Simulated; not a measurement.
# C4H8Cl4F4, a composed functional: a self-consistent calculation at fixed positions

Program: an electronic-structure code (development build), plane waves with its own PAW datasets. The cell is a slab in vacuum. It was generated, and needn't be a real material.

## Input

Lengths are in Å, energies in eV and positions fractional. Keys for the starting density, mixing and convergence are left out.

```yaml
crystal:
  lattice:
    - [4.064286, 0.0, 0.0]
    - [0.043586, -6.587841, 0.0]
    - [0.0, 0.0, 25.90676213]
  atoms:
    - { symbol: C, position: [0.859326, 0.974297, 0.47508934] }
    - { symbol: C, position: [0.861827, 0.753659, 0.65276609] }
    - { symbol: C, position: [0.352207, 0.764236, 0.34494032] }
    - { symbol: C, position: [0.32702, 0.545059, 0.52544589] }
    - { symbol: H, position: [0.645894, 0.98805, 0.45674903] }
    - { symbol: H, position: [0.58952, 0.739033, 0.6433491] }
    - { symbol: H, position: [0.087427, 0.798425, 0.35176852] }
    - { symbol: H, position: [0.096901, 0.572249, 0.53220454] }
    - { symbol: H, position: [0.903756, 0.263267, 0.32809967] }
    - { symbol: H, position: [0.900228, 0.031906, 0.51674226] }
    - { symbol: H, position: [0.38167, 0.545679, 0.48518321] }
    - { symbol: H, position: [0.358568, 0.29082, 0.67190033] }
    - { symbol: Cl, position: [0.961725, 0.219219, 0.43734929] }
    - { symbol: Cl, position: [0.963305, 0.006627, 0.61497344] }
    - { symbol: Cl, position: [0.484476, 0.580852, 0.37452469] }
    - { symbol: Cl, position: [0.471954, 0.331065, 0.55778614] }
    - { symbol: F, position: [0.041786, 0.838213, 0.45560393] }
    - { symbol: F, position: [0.029229, 0.634551, 0.63411363] }
    - { symbol: F, position: [0.552048, 0.903086, 0.35687059] }
    - { symbol: F, position: [0.496015, 0.703468, 0.54544278] }
kpoints:
  mp_grid: { grid: [5, 3, 1], shift: [0.0, 0.5, 0.0] }
magnetization:
  spin_polarized: false
scf:
  occupations: { method: fermi_dirac }
  lower_state_search: "off"
hamiltonian:
  pseudopotentials: { kind: paw }
  xc: { exchange: { pbe: 0.69, rpw86: 0.31 }, correlation: pbe }
efield:
  axis: 3
  dipole_correction: true
basis:
  ecutwfc: 420
```

## Result

- Free energy: -8700.6389 eV per cell, -435.0319 eV per atom (its zero depends on the PAW datasets)
- Energy extrapolated to zero smearing: -8700.4682 eV per cell
- Valence electrons: 80
- k-points at the start of the run: 8
- Spin: not polarised

Electrons near each atom are the smooth valence density's integral over a sphere (radii in Å: C 1.06, H 0.66, Cl 1.28, F 0.96). The spheres may overlap, only waves up to 11 Å⁻¹ are summed, and the values aren't ionic charges.

| Atom | Electrons |
|---|---|
| C 1 | 5.09 |
| C 2 | 5.34 |
| C 3 | 5.26 |
| C 4 | 5.02 |
| H 5 | 1.03 |
| H 6 | 0.81 |
| H 7 | 0.83 |
| H 8 | 1.06 |
| H 9 | 0.46 |
| H 10 | 0.79 |
| H 11 | 0.92 |
| H 12 | 0.45 |
| Cl 13 | 6.25 |
| Cl 14 | 6.17 |
| Cl 15 | 6.69 |
| Cl 16 | 6.39 |
| F 17 | 6.94 |
| F 18 | 7.07 |
| F 19 | 6.94 |
| F 20 | 6.86 |

Long-wave Fourier components of the smooth valence density, as its integral over the cell times exp(-iG·r), in electrons:

| h k l | d, Å | Re | Im |
|---|---|---|---|
| 0 0 1 | 25.907 | -63.7 | -0.82 |
| 0 0 2 | 12.953 | 26.4 | 0.14 |
| 0 0 3 | 8.636 | 6.46 | 1.83 |
| 0 1 0 | 6.588 | 2.20 | 20.7 |
| 0 0 4 | 6.477 | -16.9 | -3.23 |
| 0 1 1 | 6.385 | -0.87 | -19.1 |
| 0 1 -1 | 6.385 | -2.23 | -9.90 |
| 0 1 2 | 5.872 | -0.26 | 7.95 |
| 0 1 -2 | 5.872 | 0.46 | -6.40 |
| 0 1 3 | 5.238 | 0.09 | 2.26 |
| 0 1 -3 | 5.238 | 2.05 | 17.4 |
| 0 0 5 | 5.181 | 6.23 | 2.41 |
| 0 1 4 | 4.619 | 1.14 | -1.99 |
| 0 1 -4 | 4.619 | -3.48 | -16.9 |

This state isn't known to be the ground state.
